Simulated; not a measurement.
# PrTl, PBE: a self-consistent calculation at fixed positions

Program: an electronic-structure code (development build), plane waves with its own PAW datasets. The cell is a known structure type with other elements put in, then strained and with its atoms displaced. It was generated, and needn't be a real material.

## Input

Lengths are in Å, energies in eV and positions fractional. Keys for the starting density, mixing and convergence are left out.

```yaml
crystal:
  lattice:
    - [0.008317, 3.193976, 3.227249]
    - [3.22508, 0.002897, 3.232668]
    - [3.235595, 3.209911, -0.007618]
  atoms:
    - { symbol: Pr, position: [0.050536, 0.018429, 0.95859] }
    - { symbol: Tl, position: [0.500159, 0.50653, 0.483137] }
kpoints:
  mp_grid: { grid: [5, 5, 5], shift: [0.5, 0.0, 0.5] }
magnetization:
  spin_polarized: false
scf:
  occupations: { method: fermi_dirac }
  lower_state_search: "off"
hamiltonian:
  pseudopotentials: { kind: paw }
  xc: pbe
basis:
  ecutwfc: 420
```

## Result

- Free energy: -18378.1464 eV per cell, -9189.0732 eV per atom (its zero depends on the PAW datasets)
- Energy extrapolated to zero smearing: -18377.8879 eV per cell
- Valence electrons: 26
- k-points at the start of the run: 63
- Spin: not polarised

Electrons near each atom are the smooth valence density's integral over a sphere (radii in Å: Pr 1.40, Tl 1.40). The spheres may overlap, only waves up to 11 Å⁻¹ are summed, and the values aren't ionic charges.

| Atom | Electrons |
|---|---|
| Pr 1 | 10.37 |
| Tl 2 | 11.44 |

Long-wave Fourier components of the smooth valence density, as its integral over the cell times exp(-iG·r), in electrons:

| h k l | d, Å | Re | Im |
|---|---|---|---|
| 0 0 1 | 3.731 | -1.45 | 0.97 |
| 1 1 1 | 3.720 | -1.34 | -1.80 |
| 0 1 0 | 3.715 | -1.29 | -0.49 |
| 1 0 0 | 3.707 | -1.62 | -2.26 |
| 1 1 0 | 3.234 | 13.0 | -2.85 |
| 0 1 1 | 3.226 | 13.4 | 1.35 |
| 1 0 1 | 3.200 | 13.3 | 0.44 |
| 1 0 -1 | 2.285 | 7.65 | -2.43 |
| 1 2 1 | 2.283 | 8.09 | -0.90 |
| 0 1 -1 | 2.279 | 7.91 | -1.98 |
| 1 1 2 | 2.279 | 8.12 | 1.10 |
| 2 1 1 | 2.270 | 7.73 | -1.35 |
| 1 -1 0 | 2.265 | 8.04 | -0.51 |
| 1 1 -1 | 1.951 | -1.74 | -0.94 |

This state isn't known to be the ground state.
